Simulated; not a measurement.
# H2Hf, PBE: a self-consistent calculation at fixed positions

Program: an electronic-structure code (development build), plane waves with its own PAW datasets. The cell matches entry 2310961 of the Crystallography Open Database, at 0.976 times its volume per atom.

## Input

Lengths are in Å, energies in eV and positions fractional. Keys for the starting density, mixing and convergence are left out.

```yaml
crystal:
  lattice:
    - [-1.724857, 1.724857, 2.162766]
    - [1.724857, -1.724857, 2.162766]
    - [1.724857, 1.724857, -2.162766]
  atoms:
    - { symbol: H, position: [0.75, 0.25, 0.5] }
    - { symbol: H, position: [0.25, 0.75, 0.5] }
    - { symbol: Hf, position: [0.0, 0.0, 0.0] }
kpoints:
  mp_grid: { grid: [7, 7, 7], shift: [0.5, 0.5, 0.5] }
magnetization:
  spin_polarized: false
scf:
  occupations: { method: fermi_dirac }
  lower_state_search: "off"
hamiltonian:
  pseudopotentials: { kind: paw }
  xc: pbe
basis:
  ecutwfc: 420
```

## Result

- Free energy: -15754.5266 eV per cell, -5251.5089 eV per atom (its zero depends on the PAW datasets)
- Energy extrapolated to zero smearing: -15754.5177 eV per cell
- Valence electrons: 28
- k-points at the start of the run: 40
- Spin: not polarised

Electrons near each atom are the smooth valence density's integral over a sphere (radii in Å: H 0.66, Hf 1.40). The spheres may overlap, only waves up to 11 Å⁻¹ are summed, and the values aren't ionic charges.

| Atom | Electrons |
|---|---|
| H 1 | 0.75 |
| H 2 | 0.75 |
| Hf 3 | 24.19 |

Long-wave Fourier components of the smooth valence density, as its integral over the cell times exp(-iG·r), in electrons:

| h k l | d, Å | Re | Im |
|---|---|---|---|
| 0 1 0 | 2.697 | 16.1 | 0.00 |
| 0 1 -1 | 2.697 | 16.1 | 0.00 |
| 1 0 0 | 2.697 | 16.1 | 0.00 |
| 1 0 -1 | 2.697 | 16.1 | 0.00 |
| 0 0 1 | 2.439 | 13.7 | 0.00 |
| 1 -1 0 | 2.439 | 13.7 | 0.00 |
| 1 1 -1 | 2.163 | 12.2 | 0.00 |
| 1 -1 1 | 1.725 | 10.7 | 0.00 |
| 1 -1 -1 | 1.725 | 10.7 | 0.00 |
| 2 0 -1 | 1.618 | 9.69 | 0.00 |
| 0 2 -1 | 1.618 | 9.69 | 0.00 |
| 1 1 0 | 1.618 | 9.69 | 0.00 |
| 1 1 -2 | 1.618 | 9.69 | 0.00 |
| 0 1 1 | 1.453 | 7.34 | 0.00 |

This state isn't known to be the ground state.
